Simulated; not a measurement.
# CrOH2Cl3, r2SCAN: a self-consistent calculation at fixed positions

Program: an electronic-structure code (development build), plane waves with its own PAW datasets. The system is an isolated atom, molecule or cluster in a periodic box.

## Input

Lengths are in Å, energies in eV and positions fractional. Keys for the starting density, mixing and convergence are left out.

```yaml
crystal:
  lattice:
    - [14.159464, 0.0, 0.0]
    - [0.0, 13.202989, 0.0]
    - [0.0, 0.0, 13.702057]
  atoms:
    - { symbol: Cr, position: [0.49237902, 0.54530777, 0.49062265], spin: 3 }
    - { symbol: O, position: [0.590493089, 0.601494487, 0.42067795] }
    - { symbol: H, position: [0.587427034, 0.635166569, 0.351545151] }
    - { symbol: H, position: [0.659811169, 0.598381494, 0.429501708] }
    - { symbol: Cl, position: [0.498029781, 0.615482309, 0.648454849] }
    - { symbol: Cl, position: [0.512858387, 0.364833431, 0.498196241] }
    - { symbol: Cl, position: [0.340188831, 0.58174118, 0.409157138] }
kpoints:
  mp_grid: { grid: [1, 1, 1], shift: [0.0, 0.0, 0.0] }
magnetization:
  spin_polarized: true
scf:
  occupations: { method: gaussian, width: 0.0126 }
hamiltonian:
  pseudopotentials: { kind: paw }
  xc: r2scan
basis:
  ecutwfc: 500
```

## Result

- Free energy: -7236.6545 eV per cell, -1033.8078 eV per atom (its zero depends on the PAW datasets)
- Energy extrapolated to zero smearing: -7236.6545 eV per cell
- Valence electrons: 43
- k-points at the start of the run: 1
- Spin: collinear
- Total spin moment of the cell: about 3.0 μB

Electrons near each atom are the smooth valence density's integral over a sphere (radii in Å: Cr 1.40, O 0.95, H 0.66, Cl 1.28). The spheres may overlap, only waves up to 11 Å⁻¹ are summed, and the values aren't ionic charges. The spin moments are the program's own, from other spheres that don't overlap.

| Atom | Electrons | Spin moment, μB |
|---|---|---|
| Cr 1 | 13.16 | 2.37 |
| O 2 | 6.00 | 0.00 |
| H 3 | 0.83 | 0.00 |
| H 4 | 0.97 | 0.01 |
| Cl 5 | 6.15 | -0.02 |
| Cl 6 | 6.14 | -0.04 |
| Cl 7 | 6.13 | 0.00 |

Long-wave Fourier components of the smooth valence density, as its integral over the cell times exp(-iG·r), in electrons:

| h k l | d, Å | Re | Im |
|---|---|---|---|
| 1 0 0 | 14.159 | -37.2 | -1.88 |
| 0 0 1 | 13.702 | -36.7 | -2.80 |
| 0 1 0 | 13.203 | -34.6 | 11.1 |
| 1 0 1 | 9.847 | 30.9 | 1.80 |
| 1 0 -1 | 9.847 | 33.0 | 0.94 |
| 1 1 0 | 9.656 | 30.8 | -6.51 |
| 1 -1 0 | 9.656 | 28.9 | 10.5 |
| 0 1 1 | 9.508 | 30.4 | -5.01 |
| 0 1 -1 | 9.508 | 29.2 | -10.6 |
| 1 1 1 | 7.893 | -25.1 | 3.19 |
| 1 1 -1 | 7.893 | -28.2 | 5.34 |
| 1 -1 1 | 7.893 | -24.7 | -7.92 |
| 1 -1 -1 | 7.893 | -25.6 | -6.64 |
| 2 0 0 | 7.080 | 24.8 | -0.41 |

This state isn't known to be the ground state.
